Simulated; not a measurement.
# BiF3, a composed functional: a self-consistent calculation at fixed positions

Program: an electronic-structure code (development build), plane waves with its own PAW datasets. The system is an isolated atom, molecule or cluster in a periodic box.

## Input

Lengths are in Å, energies in eV and positions fractional. Keys for the starting density, mixing and convergence are left out.

```yaml
crystal:
  lattice:
    - [12.256698, 0.0, 0.0]
    - [0.0, 12.235307, 0.0]
    - [0.0, 0.0, 11.386742]
  atoms:
    - { symbol: Bi, position: [0.456022262, 0.52933045, 0.433573353] }
    - { symbol: F, position: [0.611689968, 0.456668526, 0.417977219] }
    - { symbol: F, position: [0.487610346, 0.611011089, 0.582022781] }
    - { symbol: F, position: [0.388310032, 0.388988911, 0.533318348] }
kpoints:
  mp_grid: { grid: [1, 1, 1], shift: [0.0, 0.0, 0.0] }
magnetization:
  spin_polarized: false
scf:
  occupations: { method: gaussian, width: 0.0216 }
  lower_state_search: "off"
hamiltonian:
  pseudopotentials: { kind: paw }
  xc: { exchange: r2scan, correlation: pbe }
basis:
  ecutwfc: 500
```

## Result

- Free energy: -14837.7625 eV per cell, -3709.4406 eV per atom (its zero depends on the PAW datasets)
- Energy extrapolated to zero smearing: -14837.7625 eV per cell
- Valence electrons: 36
- k-points at the start of the run: 1
- Spin: not polarised

Electrons near each atom are the smooth valence density's integral over a sphere (radii in Å: Bi 1.40, F 0.96). The spheres may overlap, only waves up to 11 Å⁻¹ are summed, and the values aren't ionic charges.

| Atom | Electrons |
|---|---|
| Bi 1 | 12.67 |
| F 2 | 6.68 |
| F 3 | 6.73 |
| F 4 | 6.65 |

Long-wave Fourier components of the smooth valence density, as its integral over the cell times exp(-iG·r), in electrons:

| h k l | d, Å | Re | Im |
|---|---|---|---|
| 1 0 0 | 12.257 | -31.1 | -4.23 |
| 0 1 0 | 12.235 | -31.2 | 0.45 |
| 0 0 1 | 11.387 | -31.7 | -3.90 |
| 1 1 0 | 8.659 | 26.2 | 1.15 |
| 1 -1 0 | 8.659 | 27.7 | 4.82 |
| 1 0 1 | 8.342 | 29.4 | 7.24 |
| 1 0 -1 | 8.342 | 25.3 | 1.12 |
| 0 1 1 | 8.335 | 26.1 | 4.73 |
| 0 1 -1 | 8.335 | 28.7 | -4.62 |
| 1 1 1 | 6.893 | -23.1 | -6.83 |
| 1 1 -1 | 6.893 | -22.3 | 3.33 |
| 1 -1 1 | 6.893 | -27.6 | -6.75 |
| 1 -1 -1 | 6.893 | -21.6 | -1.73 |
| 2 0 0 | 6.128 | 19.1 | 7.37 |

This state isn't known to be the ground state.
